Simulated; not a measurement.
# Ag2Ni2S4, PBE: a self-consistent calculation at fixed positions

Program: an electronic-structure code (development build), plane waves with its own PAW datasets. The cell is a known structure type with other elements put in, at an estimated volume. It was generated, and needn't be a real material.

## Input

Lengths are in Å, energies in eV and positions fractional. Keys for the starting density, mixing and convergence are left out.

```yaml
crystal:
  lattice:
    - [0.0, 5.6865976, 0.0]
    - [5.6865976, 0.0, 0.0]
    - [2.8432988, 2.8432988, -5.12243163]
  atoms:
    - { symbol: Ag, position: [0.0, 0.0, 0.0] }
    - { symbol: Ag, position: [0.75, 0.25, 0.5] }
    - { symbol: Ni, position: [0.5, 0.5, 0.0], spin: 2, spin_axis: [0.82661, 0.39413, -0.40173] }
    - { symbol: Ni, position: [0.25, 0.75, 0.5], spin: 2, spin_axis: [-0.75966, 0.28305, 0.58549] }
    - { symbol: S, position: [0.375, 0.425, 0.75] }
    - { symbol: S, position: [0.575, 0.125, 0.25] }
    - { symbol: S, position: [0.875, 0.825, 0.75] }
    - { symbol: S, position: [0.175, 0.625, 0.25] }
kpoints:
  mp_grid: { grid: [4, 4, 4], shift: [0.0, 0.0, 0.5] }
magnetization:
  noncollinear: true
  spin_orbit: false
scf:
  occupations: { method: fermi_dirac, width: 0.1124 }
hamiltonian:
  pseudopotentials: { kind: paw }
  xc: pbe
basis:
  ecutwfc: 420
```

## Result

- Free energy: -30469.9252 eV per cell, -3808.7407 eV per atom (its zero depends on the PAW datasets)
- Energy extrapolated to zero smearing: -30469.7705 eV per cell
- Valence electrons: 98
- k-points at the start of the run: 11
- Spin: spinor wavefunctions, with every site's spin moment under 0.01 μB

Electrons near each atom are the smooth valence density's integral over a sphere (radii in Å: Ag 1.40, Ni 1.38, S 1.32). The spheres may overlap, only waves up to 11 Å⁻¹ are summed, and the values aren't ionic charges.

| Atom | Electrons |
|---|---|
| Ag 1 | 17.97 |
| Ag 2 | 17.97 |
| Ni 3 | 17.83 |
| Ni 4 | 17.83 |
| S 5 | 5.33 |
| S 6 | 5.33 |
| S 7 | 5.33 |
| S 8 | 5.33 |

Long-wave Fourier components of the smooth valence density, as its integral over the cell times exp(-iG·r), in electrons:

| h k l | d, Å | Re | Im |
|---|---|---|---|
| 0 1 0 | 4.972 | -1.82 | 1.82 |
| 0 1 1 | 4.972 | -1.82 | -1.82 |
| 1 0 0 | 4.972 | -1.82 | -1.82 |
| 1 0 1 | 4.972 | -1.82 | 1.82 |
| 1 1 0 | 3.163 | 53.8 | 10.7 |
| 1 1 2 | 3.163 | 53.8 | -10.7 |
| 1 -1 1 | 3.163 | 53.8 | 10.7 |
| 1 -1 -1 | 3.163 | 53.8 | -10.7 |
| 0 1 2 | 2.928 | 0.14 | -0.14 |
| 0 1 -1 | 2.928 | 0.14 | 0.14 |
| 1 0 2 | 2.928 | 0.14 | 0.14 |
| 1 0 -1 | 2.928 | 0.14 | -0.14 |
| 0 2 1 | 2.843 | 42.1 | 0.00 |
| 2 0 1 | 2.843 | 42.1 | 0.00 |

This state isn't known to be the ground state.
